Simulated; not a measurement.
# Hf2Si2Be8, r2SCAN: a self-consistent calculation at fixed positions

Program: an electronic-structure code (development build), plane waves with its own PAW datasets. The cell is a known structure type with other elements put in, at an estimated volume. It was generated, and needn't be a real material.

## Input

Lengths are in Å, energies in eV and positions fractional. Keys for the starting density, mixing and convergence are left out.

```yaml
crystal:
  lattice:
    - [-3.320475, 3.320475, 3.012653]
    - [3.320475, -3.320475, 3.012653]
    - [3.320475, 3.320475, -3.012653]
  atoms:
    - { symbol: Hf, position: [0.875, 0.125, 0.75] }
    - { symbol: Hf, position: [0.125, 0.875, 0.25] }
    - { symbol: Si, position: [0.375, 0.625, 0.75] }
    - { symbol: Si, position: [0.625, 0.375, 0.25] }
    - { symbol: Be, position: [0.2603, 0.1948, 0.0655] }
    - { symbol: Be, position: [0.1948, 0.6293, 0.9345] }
    - { symbol: Be, position: [0.6293, 0.1948, 0.4345] }
    - { symbol: Be, position: [0.1948, 0.2603, 0.5655] }
    - { symbol: Be, position: [0.7397, 0.8052, 0.9345] }
    - { symbol: Be, position: [0.8052, 0.7397, 0.4345] }
    - { symbol: Be, position: [0.3707, 0.8052, 0.5655] }
    - { symbol: Be, position: [0.8052, 0.3707, 0.0655] }
kpoints:
  mp_grid: { grid: [4, 4, 4], shift: [0.0, 0.0, 0.0] }
magnetization:
  spin_polarized: false
scf:
  occupations: { method: fermi_dirac }
  lower_state_search: "off"
hamiltonian:
  pseudopotentials: { kind: paw }
  xc: r2scan
basis:
  ecutwfc: 500
```

## Result

- Free energy: -33453.3712 eV per cell, -2787.7809 eV per atom (its zero depends on the PAW datasets)
- Energy extrapolated to zero smearing: -33453.2844 eV per cell
- Valence electrons: 76
- k-points at the start of the run: 13
- Spin: not polarised

Electrons near each atom are the smooth valence density's integral over a sphere (radii in Å: Hf 1.40, Si 1.40, Be 1.31). The spheres may overlap, only waves up to 11 Å⁻¹ are summed, and the values aren't ionic charges.

| Atom | Electrons |
|---|---|
| Hf 1 | 24.90 |
| Hf 2 | 24.90 |
| Si 3 | 4.92 |
| Si 4 | 4.92 |
| Be 5 | 2.87 |
| Be 6 | 2.87 |
| Be 7 | 2.87 |
| Be 8 | 2.87 |
| Be 9 | 2.87 |
| Be 10 | 2.87 |
| Be 11 | 2.87 |
| Be 12 | 2.87 |

Long-wave Fourier components of the smooth valence density, as its integral over the cell times exp(-iG·r), in electrons:

| h k l | d, Å | Re | Im |
|---|---|---|---|
| 1 0 -1 | 4.462 | 26.6 | 0.00 |
| 0 1 0 | 4.462 | 26.6 | 0.00 |
| 0 1 -1 | 4.462 | -26.6 | 0.00 |
| 1 0 0 | 4.462 | 26.6 | 0.00 |
| 1 -1 1 | 3.321 | -41.3 | 0.00 |
| 1 -1 -1 | 3.321 | 41.3 | 0.00 |
| 2 -1 -1 | 2.664 | 20.4 | 0.00 |
| 0 1 1 | 2.664 | 20.4 | 0.00 |
| 0 1 -2 | 2.664 | -20.4 | 0.00 |
| 1 0 1 | 2.664 | -20.4 | 0.00 |
| 1 0 -2 | 2.664 | -20.4 | 0.00 |
| 1 -2 0 | 2.664 | -20.4 | 0.00 |
| 1 -2 1 | 2.664 | -20.4 | 0.00 |
| 2 -1 0 | 2.664 | -20.4 | 0.00 |

This state isn't known to be the ground state.
